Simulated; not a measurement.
# N2, a composed functional: a self-consistent calculation at fixed positions

Program: an electronic-structure code (development build), plane waves with its own PAW datasets. The cell is a known structure type with other elements put in, then strained and with its atoms displaced. It was generated, and needn't be a real material.

## Input

Lengths are in Å, energies in eV and positions fractional. Keys for the starting density, mixing and convergence are left out.

```yaml
crystal:
  lattice:
    - [3.0574, -1.8e-05, -7.0e-06]
    - [-1.8e-05, 3.057385, -5.0e-06]
    - [-7.0e-06, -5.0e-06, 3.057374]
  atoms:
    - { symbol: "N", position: [0.007718, 0.98347, 0.985702] }
    - { symbol: "N", position: [0.494425, 0.504905, 0.490477] }
kpoints:
  mp_grid: { grid: [6, 6, 6], shift: [0.0, 0.0, 0.0] }
magnetization:
  spin_polarized: false
scf:
  occupations: { method: gaussian, width: 0.2147 }
  lower_state_search: "off"
hamiltonian:
  pseudopotentials: { kind: paw }
  xc: { exchange: { rpbe: 0.45, slater: 0.55 }, correlation: pbe }
basis:
  ecutwfc: 420
```

## Result

- Free energy: -739.7345 eV per cell, -369.8673 eV per atom (its zero depends on the PAW datasets)
- Energy extrapolated to zero smearing: -739.7011 eV per cell
- Valence electrons: 10
- k-points at the start of the run: 112
- Spin: not polarised

Electrons near each atom are the smooth valence density's integral over a sphere (radii in Å: N 1.02). The spheres may overlap, only waves up to 11 Å⁻¹ are summed, and the values aren't ionic charges.

| Atom | Electrons |
|---|---|
| N 1 | 3.92 |
| N 2 | 3.92 |

Long-wave Fourier components of the smooth valence density, as its integral over the cell times exp(-iG·r), in electrons:

| h k l | d, Å | Re | Im |
|---|---|---|---|
| 1 0 0 | 3.057 | 0.00 | -0.26 |
| 0 1 0 | 3.057 | -0.02 | 0.43 |
| 0 0 1 | 3.057 | -0.01 | 0.09 |
| 1 -1 0 | 2.162 | 4.07 | -0.18 |
| 1 0 -1 | 2.162 | 4.08 | -0.33 |
| 0 1 -1 | 2.162 | 4.09 | -0.16 |
| 1 0 1 | 2.162 | 4.09 | 0.28 |
| 1 1 0 | 2.162 | 4.09 | 0.12 |
| 0 1 1 | 2.162 | 4.06 | 0.45 |
| 1 -1 -1 | 1.765 | -0.04 | -0.33 |
| 1 -1 1 | 1.765 | 0.01 | -0.25 |
| 1 1 -1 | 1.765 | 0.00 | 0.03 |
| 1 1 1 | 1.765 | -0.01 | 0.11 |
| 2 0 0 | 1.529 | 2.01 | -0.03 |

This state isn't known to be the ground state.
